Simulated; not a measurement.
# Ba2CaTeO6, PBE: a self-consistent calculation at fixed positions

Program: an electronic-structure code (development build), plane waves with its own PAW datasets. The cell matches entry 2311579 of the Crystallography Open Database, at 1.024 times its volume per atom.

## Input

Lengths are in Å, energies in eV and positions fractional. Keys for the starting density, mixing and convergence are left out.

```yaml
crystal:
  lattice:
    - [0.0, 4.210235, 4.210235]
    - [4.210235, 0.0, 4.210235]
    - [4.210235, 4.210235, 0.0]
  atoms:
    - { symbol: Ba, position: [0.25, 0.25, 0.25] }
    - { symbol: Ba, position: [0.75, 0.75, 0.75] }
    - { symbol: Ca, position: [0.0, 0.0, 0.0] }
    - { symbol: Te, position: [0.5, 0.5, 0.5] }
    - { symbol: O, position: [0.731, 0.269, 0.269] }
    - { symbol: O, position: [0.269, 0.731, 0.269] }
    - { symbol: O, position: [0.269, 0.731, 0.731] }
    - { symbol: O, position: [0.731, 0.269, 0.731] }
    - { symbol: O, position: [0.269, 0.269, 0.731] }
    - { symbol: O, position: [0.731, 0.731, 0.269] }
kpoints:
  mp_grid: { grid: [4, 4, 4], shift: [0.0, 0.0, 0.0] }
magnetization:
  spin_polarized: false
scf:
  occupations: { method: gaussian, width: 0.0334 }
  lower_state_search: "off"
hamiltonian:
  pseudopotentials: { kind: paw }
  xc: pbe
basis:
  ecutwfc: 420
```

## Result

- Free energy: -24109.2586 eV per cell, -2410.9259 eV per atom (its zero depends on the PAW datasets)
- Energy extrapolated to zero smearing: -24109.2586 eV per cell
- Valence electrons: 82
- k-points at the start of the run: 8
- Spin: not polarised

Electrons near each atom are the smooth valence density's integral over a sphere (radii in Å: Ba 1.40, Ca 1.40, Te 1.40, O 0.95). The spheres may overlap, only waves up to 11 Å⁻¹ are summed, and the values aren't ionic charges.

| Atom | Electrons |
|---|---|
| Ba 1 | 7.36 |
| Ba 2 | 7.36 |
| Ca 3 | 8.79 |
| Te 4 | 15.23 |
| O 5 | 5.72 |
| O 6 | 5.72 |
| O 7 | 5.72 |
| O 8 | 5.72 |
| O 9 | 5.72 |
| O 10 | 5.72 |

Long-wave Fourier components of the smooth valence density, as its integral over the cell times exp(-iG·r), in electrons:

| h k l | d, Å | Re | Im |
|---|---|---|---|
| 0 0 1 | 4.862 | -8.61 | 0.00 |
| 0 1 0 | 4.862 | -8.61 | 0.00 |
| 1 0 0 | 4.862 | -8.61 | 0.00 |
| 1 1 1 | 4.862 | -8.61 | 0.00 |
| 0 1 1 | 4.210 | 18.4 | 0.00 |
| 1 0 1 | 4.210 | 18.4 | 0.00 |
| 1 1 0 | 4.210 | 18.4 | 0.00 |
| 0 1 -1 | 2.977 | 12.9 | 0.00 |
| 1 0 -1 | 2.977 | 12.9 | 0.00 |
| 1 1 2 | 2.977 | 12.9 | 0.00 |
| 1 2 1 | 2.977 | 12.9 | 0.00 |
| 1 -1 0 | 2.977 | 12.9 | 0.00 |
| 2 1 1 | 2.977 | 12.9 | 0.00 |
| 0 1 2 | 2.539 | -2.11 | 0.00 |

This state isn't known to be the ground state.
